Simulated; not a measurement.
# Cs2I2O4, a composed functional: a self-consistent calculation at fixed positions

Program: an electronic-structure code (development build), plane waves with its own PAW datasets. The cell is a known structure type with other elements put in, at an estimated volume. It was generated, and needn't be a real material.

## Input

Lengths are in Å, energies in eV and positions fractional. Keys for the starting density, mixing and convergence are left out.

```yaml
crystal:
  lattice:
    - [4.307872, 5.19584, 0.0]
    - [4.307872, -5.19584, 0.0]
    - [3.133465, 0.0, -5.034122]
  atoms:
    - { symbol: Cs, position: [0.64782, 0.35218, 0.75] }
    - { symbol: Cs, position: [0.35218, 0.64782, 0.25] }
    - { symbol: I, position: [0.08025, 0.91975, 0.75] }
    - { symbol: I, position: [0.91975, 0.08025, 0.25] }
    - { symbol: O, position: [0.7868, 0.8742, 0.7015] }
    - { symbol: O, position: [0.1258, 0.2132, 0.7985] }
    - { symbol: O, position: [0.2132, 0.1258, 0.2985] }
    - { symbol: O, position: [0.8742, 0.7868, 0.2015] }
kpoints:
  mp_grid: { grid: [3, 3, 4], shift: [0.0, 0.0, 0.5] }
magnetization:
  spin_polarized: false
scf:
  occupations: { method: fermi_dirac }
  lower_state_search: "off"
hamiltonian:
  pseudopotentials: { kind: paw }
  xc: { exchange: r2scan, correlation: pbesol }
basis:
  ecutwfc: 500
```

## Result

- Free energy: -28737.9048 eV per cell, -3592.2381 eV per atom (its zero depends on the PAW datasets)
- Energy extrapolated to zero smearing: -28737.8108 eV per cell
- Valence electrons: 76
- k-points at the start of the run: 12
- Spin: not polarised

Electrons near each atom are the smooth valence density's integral over a sphere (radii in Å: Cs 1.40, I 1.40, O 0.95). The spheres may overlap, only waves up to 11 Å⁻¹ are summed, and the values aren't ionic charges.

| Atom | Electrons |
|---|---|
| Cs 1 | 6.68 |
| Cs 2 | 6.68 |
| I 3 | 15.04 |
| I 4 | 15.04 |
| O 5 | 5.57 |
| O 6 | 5.57 |
| O 7 | 5.57 |
| O 8 | 5.57 |

Long-wave Fourier components of the smooth valence density, as its integral over the cell times exp(-iG·r), in electrons:

| h k l | d, Å | Re | Im |
|---|---|---|---|
| 0 1 0 | 5.981 | 28.0 | 0.00 |
| 1 0 0 | 5.981 | 28.0 | 0.00 |
| 1 -1 0 | 5.196 | 30.1 | 0.00 |
| 0 1 1 | 5.083 | -2.71 | 0.00 |
| 1 0 1 | 5.083 | 2.71 | 0.00 |
| 1 1 0 | 3.657 | 20.2 | 0.00 |
| 1 -1 1 | 3.615 | 17.4 | 0.00 |
| 1 -1 -1 | 3.615 | -17.4 | 0.00 |
| 0 2 1 | 3.264 | -32.3 | 0.00 |
| 2 0 1 | 3.264 | 32.3 | 0.00 |
| 0 1 -1 | 3.226 | 0.98 | 0.00 |
| 1 0 -1 | 3.226 | -0.98 | 0.00 |
| 1 -2 0 | 3.131 | 12.9 | 0.00 |
| 2 -1 0 | 3.131 | 12.9 | 0.00 |

This state isn't known to be the ground state.
